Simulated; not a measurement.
# Co2Se2, r2SCAN with spin-orbit coupling: a self-consistent calculation at fixed positions

Program: an electronic-structure code (development build), plane waves with its own PAW datasets. The cell is a known structure type with other elements put in, at an estimated volume. It was generated, and needn't be a real material.

## Input

Lengths are in Å, energies in eV and positions fractional. Keys for the starting density, mixing and convergence are left out.

```yaml
crystal:
  lattice:
    - [1.98839, 3.443989, 0.0]
    - [-1.98839, 3.443989, 0.0]
    - [0.0, 0.0, 6.4864]
  atoms:
    - { symbol: Co, position: [0.33333, 0.33334, 0.0], spin: 3, spin_axis: [0.0, 0.0, 1.0] }
    - { symbol: Co, position: [0.66666, 0.66667, 0.5], spin: -3, spin_axis: [0.0, 0.0, 1.0] }
    - { symbol: Se, position: [0.33333, 0.33334, 0.385] }
    - { symbol: Se, position: [0.66666, 0.66667, 0.885] }
kpoints:
  mp_grid: { grid: [5, 5, 3], shift: [0.0, 0.0, 0.0] }
magnetization:
  noncollinear: true
  spin_orbit: true
scf:
  occupations: { method: fermi_dirac }
hamiltonian:
  pseudopotentials: { kind: paw_fr }
  xc: r2scan
basis:
  ecutwfc: 500
```

## Result

- Free energy: -21210.9649 eV per cell, -5302.7412 eV per atom (its zero depends on the PAW datasets)
- Energy extrapolated to zero smearing: -21210.9529 eV per cell
- Valence electrons: 66
- k-points at the start of the run: 14
- Spin: spinor wavefunctions
- Total spin moment of the cell: about (0.0, 0.0, 0.0) μB

Electrons near each atom are the smooth valence density's integral over a sphere (radii in Å: Co 1.39, Se 1.40). The spheres may overlap, only waves up to 11 Å⁻¹ are summed, and the values aren't ionic charges. The spin moments are the program's own, under a smooth weight round each atom that overlaps its neighbours', so an atom can show some of a neighbour's spin and they needn't add up to the total.

| Atom | Electrons | Spin moment (x, y, z), μB |
|---|---|---|
| Co 1 | 16.26 | 0.00, 0.00, 2.30 |
| Co 2 | 16.26 | 0.00, 0.00, -2.30 |
| Se 3 | 15.20 | 0.00, 0.00, -0.10 |
| Se 4 | 15.20 | 0.00, 0.00, 0.10 |

Long-wave Fourier components of the smooth valence density, as the integral over the cell of the density times exp(-iG·r), in electrons:

| h k l | d, Å | Re | Im |
|---|---|---|---|
| 0 1 0 | 3.444 | -25.1 | 0.00 |
| 1 1 0 | 3.444 | -25.1 | 0.00 |
| 1 0 0 | 3.444 | -25.1 | 0.00 |
| 0 0 2 | 3.243 | 28.7 | 22.8 |
| 0 1 1 | 3.042 | -12.6 | -7.46 |
| 0 1 -1 | 3.042 | 12.6 | -7.46 |
| 1 0 1 | 3.042 | -12.6 | -7.46 |
| 1 0 -1 | 3.042 | 12.6 | -7.46 |
| 1 1 1 | 3.042 | 12.6 | 7.46 |
| 1 1 -1 | 3.042 | -12.6 | 7.46 |
| 0 1 2 | 2.361 | -12.0 | -8.97 |
| 0 1 -2 | 2.361 | -12.0 | 8.97 |
| 1 0 2 | 2.361 | -12.0 | -8.97 |
| 1 0 -2 | 2.361 | -12.0 | 8.97 |

This state isn't known to be the ground state.
